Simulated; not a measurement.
# In2N2Ho6, PBE: a self-consistent calculation at fixed positions

Program: an electronic-structure code (development build), plane waves with its own PAW datasets. The cell is strained, with displaced atoms. It was generated, and needn't be a real material.

## Input

Lengths are in Å, energies in eV and positions fractional. Keys for the starting density, mixing and convergence are left out.

```yaml
crystal:
  lattice:
    - [9.385735, 0.06166, 0.052396]
    - [0.03083, 4.75701, 0.004224]
    - [0.026198, 0.004224, 4.74244]
  atoms:
    - { symbol: In, position: [0.00699, 0.955342, 0.012837] }
    - { symbol: In, position: [0.49588, 0.996181, 0.019985] }
    - { symbol: "N", position: [0.250938, 0.499553, 0.467172] }
    - { symbol: "N", position: [0.757035, 0.473854, 0.532168] }
    - { symbol: Ho, position: [0.249974, 0.502963, 0.029502] }
    - { symbol: Ho, position: [0.758483, 0.53142, 0.019742] }
    - { symbol: Ho, position: [0.985949, 0.550259, 0.514686] }
    - { symbol: Ho, position: [0.511485, 0.508663, 0.538564] }
    - { symbol: Ho, position: [0.25503, 0.004061, 0.528891] }
    - { symbol: Ho, position: [0.732231, 0.007799, 0.501123] }
kpoints:
  mp_grid: { grid: [2, 4, 4], shift: [0.0, 0.0, 0.0] }
magnetization:
  spin_polarized: false
scf:
  occupations: { method: fermi_dirac }
  lower_state_search: "off"
hamiltonian:
  pseudopotentials: { kind: paw }
  xc: pbe
basis:
  ecutwfc: 420
```

## Result

- Free energy: -79873.2809 eV per cell, -7987.3281 eV per atom (its zero depends on the PAW datasets)
- Energy extrapolated to zero smearing: -79871.4178 eV per cell
- Valence electrons: 162
- k-points at the start of the run: 20
- Spin: not polarised

Electrons near each atom are the smooth valence density's integral over a sphere (radii in Å: In 1.40, N 1.02, Ho 1.40). The spheres may overlap, only waves up to 11 Å⁻¹ are summed, and the values aren't ionic charges.

| Atom | Electrons |
|---|---|
| In 1 | 11.63 |
| In 2 | 11.61 |
| N 3 | 4.88 |
| N 4 | 4.96 |
| Ho 5 | 19.20 |
| Ho 6 | 19.11 |
| Ho 7 | 19.16 |
| Ho 8 | 19.10 |
| Ho 9 | 19.05 |
| Ho 10 | 19.13 |

Long-wave Fourier components of the smooth valence density, as the integral over the cell of the density times exp(-iG·r), in electrons:

| h k l | d, Å | Re | Im |
|---|---|---|---|
| 1 0 0 | 9.385 | -1.63 | 2.18 |
| 0 1 0 | 4.757 | -21.7 | 11.1 |
| 0 0 1 | 4.742 | -22.0 | 1.46 |
| 2 0 0 | 4.692 | -22.4 | -0.27 |
| 1 1 0 | 4.265 | -5.21 | 4.02 |
| 1 0 1 | 4.252 | 2.31 | -5.49 |
| 1 -1 0 | 4.221 | -0.72 | -9.81 |
| 1 0 -1 | 4.214 | 3.08 | -1.16 |
| 2 1 0 | 3.362 | -5.03 | 1.53 |
| 0 1 1 | 3.361 | -5.64 | 2.84 |
| 0 1 -1 | 3.356 | -6.05 | 1.27 |
| 2 0 1 | 3.354 | -4.29 | 7.51 |
| 2 -1 0 | 3.319 | -3.30 | -11.1 |
| 2 0 -1 | 3.317 | -4.81 | -2.19 |

This state isn't known to be the ground state. Spin polarisation was switched off, and a magnetic state may lie much lower.
